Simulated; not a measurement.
# Tl4Cd2Si8, PBE: a self-consistent calculation at fixed positions

Program: an electronic-structure code (development build), plane waves with its own PAW datasets. The cell is a slab in vacuum. It was generated, and needn't be a real material.

## Input

Lengths are in Å, energies in eV and positions fractional. Keys for the starting density, mixing and convergence are left out.

```yaml
crystal:
  lattice:
    - [6.5913, 0.0, 0.0]
    - [0.155401, 7.400331, 0.0]
    - [0.0, 0.0, 13.484285]
  atoms:
    - { symbol: Tl, position: [0.543744, 0.577701, 0.258956] }
    - { symbol: Tl, position: [0.028829, 0.586144, 0.033173] }
    - { symbol: Cd, position: [0.490035, 0.827132, 0.048757] }
    - { symbol: Cd, position: [0.985902, 0.343184, 0.242698] }
    - { symbol: Si, position: [0.261277, 0.337417, 0.154651] }
    - { symbol: Si, position: [0.765251, 0.830604, 0.136896] }
    - { symbol: Si, position: [0.245259, 0.814349, 0.161347] }
    - { symbol: Si, position: [0.755369, 0.336868, 0.132669] }
    - { symbol: Tl, position: [0.527401, 0.078976, 0.245185] }
    - { symbol: Tl, position: [0.020259, 0.079279, 0.042525] }
    - { symbol: Si, position: [0.488442, 0.848509, 0.399984] }
    - { symbol: Si, position: [0.977916, 0.571159, 0.326514] }
    - { symbol: Si, position: [0.476101, 0.314512, 0.405534] }
    - { symbol: Si, position: [0.975434, 0.089026, 0.323974] }
kpoints:
  mp_grid: { grid: [3, 3, 1], shift: [0.0, 0.0, 0.0] }
magnetization:
  spin_polarized: false
scf:
  occupations: { method: fermi_dirac }
  lower_state_search: "off"
hamiltonian:
  pseudopotentials: { kind: paw }
  xc: pbe
basis:
  ecutwfc: 420
```

## Result

- Free energy: -67349.7405 eV per cell, -4810.6957 eV per atom (its zero depends on the PAW datasets)
- Energy extrapolated to zero smearing: -67349.5666 eV per cell
- Valence electrons: 124
- k-points at the start of the run: 5
- Spin: not polarised

Electrons near each atom are the smooth valence density's integral over a sphere (radii in Å: Tl 1.40, Cd 1.40, Si 1.40). The spheres may overlap, only waves up to 11 Å⁻¹ are summed, and the values aren't ionic charges.

| Atom | Electrons |
|---|---|
| Tl 1 | 11.40 |
| Tl 2 | 11.30 |
| Cd 3 | 19.12 |
| Cd 4 | 19.98 |
| Si 5 | 3.34 |
| Si 6 | 3.40 |
| Si 7 | 3.26 |
| Si 8 | 3.46 |
| Tl 9 | 11.42 |
| Tl 10 | 11.30 |
| Si 11 | 2.73 |
| Si 12 | 3.41 |
| Si 13 | 2.71 |
| Si 14 | 3.05 |

Long-wave Fourier components of the smooth valence density, as its integral over the cell times exp(-iG·r), in electrons:

| h k l | d, Å | Re | Im |
|---|---|---|---|
| 0 0 1 | 13.484 | 43.0 | -79.2 |
| 0 1 0 | 7.400 | -1.49 | 0.92 |
| 0 0 2 | 6.742 | -10.5 | -23.0 |
| 1 0 0 | 6.590 | 0.57 | 2.21 |
| 0 1 1 | 6.487 | -2.79 | 21.9 |
| 0 1 -1 | 6.487 | 18.3 | 7.98 |
| 1 0 1 | 5.921 | 12.1 | -1.81 |
| 1 0 -1 | 5.921 | 1.89 | -5.15 |
| 0 1 2 | 4.984 | 22.3 | 21.2 |
| 0 1 -2 | 4.984 | 9.01 | 32.2 |
| 1 1 0 | 4.974 | -15.5 | -29.7 |
| 1 -1 0 | 4.871 | -19.4 | 26.5 |
| 1 0 2 | 4.713 | 0.00 | -10.6 |
| 1 0 -2 | 4.713 | 3.42 | -6.58 |

This state isn't known to be the ground state.
